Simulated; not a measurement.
# KTbCs2F6, r2SCAN: a self-consistent calculation at fixed positions

Program: an electronic-structure code (development build), plane waves with its own PAW datasets. The cell is a known structure type with other elements put in, at an estimated volume. It was generated, and needn't be a real material.

## Input

Lengths are in Å, energies in eV and positions fractional. Keys for the starting density, mixing and convergence are left out.

```yaml
crystal:
  lattice:
    - [0.0, 4.783912, 4.783912]
    - [4.783912, 0.0, 4.783912]
    - [4.783912, 4.783912, 0.0]
  atoms:
    - { symbol: K, position: [0.5, 0.5, 0.5] }
    - { symbol: Tb, position: [0.0, 0.0, 0.0] }
    - { symbol: Cs, position: [0.25, 0.25, 0.25] }
    - { symbol: Cs, position: [0.75, 0.75, 0.75] }
    - { symbol: F, position: [0.7762, 0.2238, 0.2238] }
    - { symbol: F, position: [0.2238, 0.7762, 0.2238] }
    - { symbol: F, position: [0.2238, 0.7762, 0.7762] }
    - { symbol: F, position: [0.7762, 0.2238, 0.7762] }
    - { symbol: F, position: [0.2238, 0.2238, 0.7762] }
    - { symbol: F, position: [0.7762, 0.7762, 0.2238] }
kpoints:
  mp_grid: { grid: [3, 3, 3], shift: [0.0, 0.0, 0.0] }
magnetization:
  spin_polarized: false
scf:
  occupations: { method: fermi_dirac, width: 0.1229 }
  lower_state_search: standard
hamiltonian:
  pseudopotentials: { kind: paw }
  xc: r2scan
basis:
  ecutwfc: 500
```

## Result

- Free energy: -27741.7363 eV per cell, -2774.1736 eV per atom (its zero depends on the PAW datasets)
- Energy extrapolated to zero smearing: -27741.7353 eV per cell
- Valence electrons: 88
- k-points at the start of the run: 14 (the crystal's symmetry wasn't imposed)
- Spin: not polarised

Electrons near each atom are the smooth valence density's integral over a sphere (radii in Å: K 1.40, Tb 1.40, Cs 1.40, F 0.96). The spheres may overlap, only waves up to 11 Å⁻¹ are summed, and the values aren't ionic charges.

| Atom | Electrons |
|---|---|
| K 1 | 7.86 |
| Tb 2 | 17.09 |
| Cs 3 | 6.66 |
| Cs 4 | 6.66 |
| F 5 | 6.74 |
| F 6 | 6.74 |
| F 7 | 6.74 |
| F 8 | 6.74 |
| F 9 | 6.74 |
| F 10 | 6.74 |

Long-wave Fourier components of the smooth valence density, as its integral over the cell times exp(-iG·r), in electrons:

| h k l | d, Å | Re | Im |
|---|---|---|---|
| 0 0 1 | 5.524 | 15.0 | 0.00 |
| 0 1 0 | 5.524 | 15.0 | 0.00 |
| 1 0 0 | 5.524 | 15.0 | 0.00 |
| 1 1 1 | 5.524 | 15.0 | 0.00 |
| 0 1 1 | 4.784 | 24.5 | 0.00 |
| 1 0 1 | 4.784 | 24.5 | 0.00 |
| 1 1 0 | 4.784 | 24.5 | 0.00 |
| 1 2 1 | 3.383 | 15.0 | 0.00 |
| 2 1 1 | 3.383 | 15.0 | 0.00 |
| 0 1 -1 | 3.383 | 15.0 | 0.00 |
| 1 0 -1 | 3.383 | 15.0 | 0.00 |
| 1 1 2 | 3.383 | 15.0 | 0.00 |
| 1 -1 0 | 3.383 | 15.0 | 0.00 |
| 1 1 -1 | 2.885 | 4.75 | 0.00 |

This state isn't known to be the ground state.
